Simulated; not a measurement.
# Cd6Ge6Mg, r2SCAN: a self-consistent calculation at fixed positions

Program: an electronic-structure code (development build), plane waves with its own PAW datasets. The cell is a known structure type with other elements put in, then strained and with its atoms displaced. It was generated, and needn't be a real material.

## Input

Lengths are in Å, energies in eV and positions fractional. Keys for the starting density, mixing and convergence are left out.

```yaml
crystal:
  lattice:
    - [2.857075, 5.011195, 0.054804]
    - [-2.867838, 5.017409, 0.032614]
    - [0.035232, 0.080134, 9.141159]
  atoms:
    - { symbol: Cd, position: [0.5093, 0.495703, 0.237347] }
    - { symbol: Cd, position: [0.50598, 0.010574, 0.241741] }
    - { symbol: Cd, position: [0.981016, 0.489392, 0.257887] }
    - { symbol: Cd, position: [0.024533, 0.46912, 0.752939] }
    - { symbol: Cd, position: [0.543199, 0.940298, 0.741507] }
    - { symbol: Cd, position: [0.466925, 0.505614, 0.754602] }
    - { symbol: Ge, position: [0.317342, 0.368188, 0.012936] }
    - { symbol: Ge, position: [0.638523, 0.683013, 0.983585] }
    - { symbol: Mg, position: [0.009847, 0.988908, 0.997897] }
    - { symbol: Ge, position: [0.015491, 0.027578, 0.313413] }
    - { symbol: Ge, position: [0.987434, 0.988743, 0.67734] }
    - { symbol: Ge, position: [0.35689, 0.328943, 0.497324] }
    - { symbol: Ge, position: [0.655345, 0.66573, 0.507005] }
kpoints:
  mp_grid: { grid: [4, 4, 2], shift: [0.0, 0.5, 0.5] }
magnetization:
  spin_polarized: false
scf:
  occupations: { method: gaussian, width: 0.0121 }
  lower_state_search: "off"
hamiltonian:
  pseudopotentials: { kind: paw }
  xc: r2scan
basis:
  ecutwfc: 500
```

## Result

- Free energy: -77346.6779 eV per cell, -5949.7445 eV per atom (its zero depends on the PAW datasets)
- Energy extrapolated to zero smearing: -77346.6770 eV per cell
- Valence electrons: 214
- k-points at the start of the run: 16
- Spin: not polarised

Electrons near each atom are the smooth valence density's integral over a sphere (radii in Å: Cd 1.40, Ge 1.40, Mg 1.40). The spheres may overlap, only waves up to 11 Å⁻¹ are summed, and the values aren't ionic charges.

| Atom | Electrons |
|---|---|
| Cd 1 | 18.90 |
| Cd 2 | 18.86 |
| Cd 3 | 18.92 |
| Cd 4 | 18.88 |
| Cd 5 | 19.02 |
| Cd 6 | 18.92 |
| Ge 7 | 12.89 |
| Ge 8 | 12.92 |
| Mg 9 | 8.67 |
| Ge 10 | 12.79 |
| Ge 11 | 12.75 |
| Ge 12 | 12.74 |
| Ge 13 | 12.81 |

Long-wave Fourier components of the smooth valence density, as its integral over the cell times exp(-iG·r), in electrons:

| h k l | d, Å | Re | Im |
|---|---|---|---|
| 0 0 1 | 9.140 | -0.27 | 0.52 |
| 1 1 0 | 5.014 | -21.7 | -2.35 |
| 0 1 0 | 4.976 | -27.3 | 2.13 |
| 1 0 0 | 4.967 | -27.7 | 0.12 |
| 0 0 2 | 4.570 | -59.6 | -3.69 |
| 1 1 1 | 4.429 | -3.12 | 0.20 |
| 1 0 1 | 4.393 | -1.38 | -2.97 |
| 0 1 1 | 4.374 | -14.7 | 1.83 |
| 0 1 -1 | 4.367 | 7.15 | 3.74 |
| 1 1 -1 | 4.364 | 5.13 | 1.55 |
| 1 0 -1 | 4.336 | -3.06 | -3.18 |
| 1 1 2 | 3.407 | 11.6 | 1.57 |
| 1 0 2 | 3.389 | -0.94 | 2.28 |
| 0 1 2 | 3.369 | 2.70 | -1.38 |

This state isn't known to be the ground state.
